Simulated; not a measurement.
# AlP, PBE: a self-consistent calculation at fixed positions

Program: an electronic-structure code (development build), plane waves with its own PAW datasets. The cell is a known structure type with other elements put in, then strained and with its atoms displaced. It was generated, and needn't be a real material.

## Input

Lengths are in Å, energies in eV and positions fractional. Keys for the starting density, mixing and convergence are left out.

```yaml
crystal:
  lattice:
    - [-0.005261, 2.373894, 2.500353]
    - [2.582647, -0.05002, 2.545113]
    - [2.570622, 2.406629, -0.037996]
  atoms:
    - { symbol: Al, position: [0.023888, 0.977561, 0.981392] }
    - { symbol: P, position: [0.490564, 0.507627, 0.512002] }
kpoints:
  mp_grid: { grid: [6, 6, 6], shift: [0.0, 0.5, 0.0] }
magnetization:
  spin_polarized: false
scf:
  occupations: { method: fermi_dirac }
  lower_state_search: "off"
hamiltonian:
  pseudopotentials: { kind: paw }
  xc: pbe
basis:
  ecutwfc: 420
```

## Result

- Free energy: -1293.8058 eV per cell, -646.9029 eV per atom (its zero depends on the PAW datasets)
- Energy extrapolated to zero smearing: -1293.7965 eV per cell
- Valence electrons: 8
- k-points at the start of the run: 108
- Spin: not polarised

Electrons near each atom are the smooth valence density's integral over a sphere (radii in Å: Al 1.40, P 1.39). The spheres may overlap, only waves up to 11 Å⁻¹ are summed, and the values aren't ionic charges.

| Atom | Electrons |
|---|---|
| Al 1 | 2.25 |
| P 2 | 4.79 |

Long-wave Fourier components of the smooth valence density, as its integral over the cell times exp(-iG·r), in electrons:

| h k l | d, Å | Re | Im |
|---|---|---|---|
| 0 1 0 | 2.939 | -1.34 | 0.18 |
| 0 0 1 | 2.921 | -1.33 | 0.21 |
| 1 0 0 | 2.868 | -1.29 | -0.19 |
| 1 1 1 | 2.860 | -1.28 | 0.17 |
| 0 1 1 | 2.579 | 1.37 | -0.09 |
| 1 1 0 | 2.541 | 1.31 | 0.01 |
| 1 0 1 | 2.414 | 0.98 | -0.02 |
| 1 2 1 | 1.812 | -0.08 | -0.03 |
| 1 0 -1 | 1.808 | -0.08 | 0.04 |
| 0 1 -1 | 1.780 | -0.18 | 0.00 |
| 1 -1 0 | 1.769 | -0.18 | 0.04 |
| 1 1 2 | 1.757 | -0.19 | -0.03 |
| 2 1 1 | 1.722 | -0.21 | 0.01 |
| 0 2 1 | 1.552 | 0.07 | -0.09 |

This state isn't known to be the ground state.
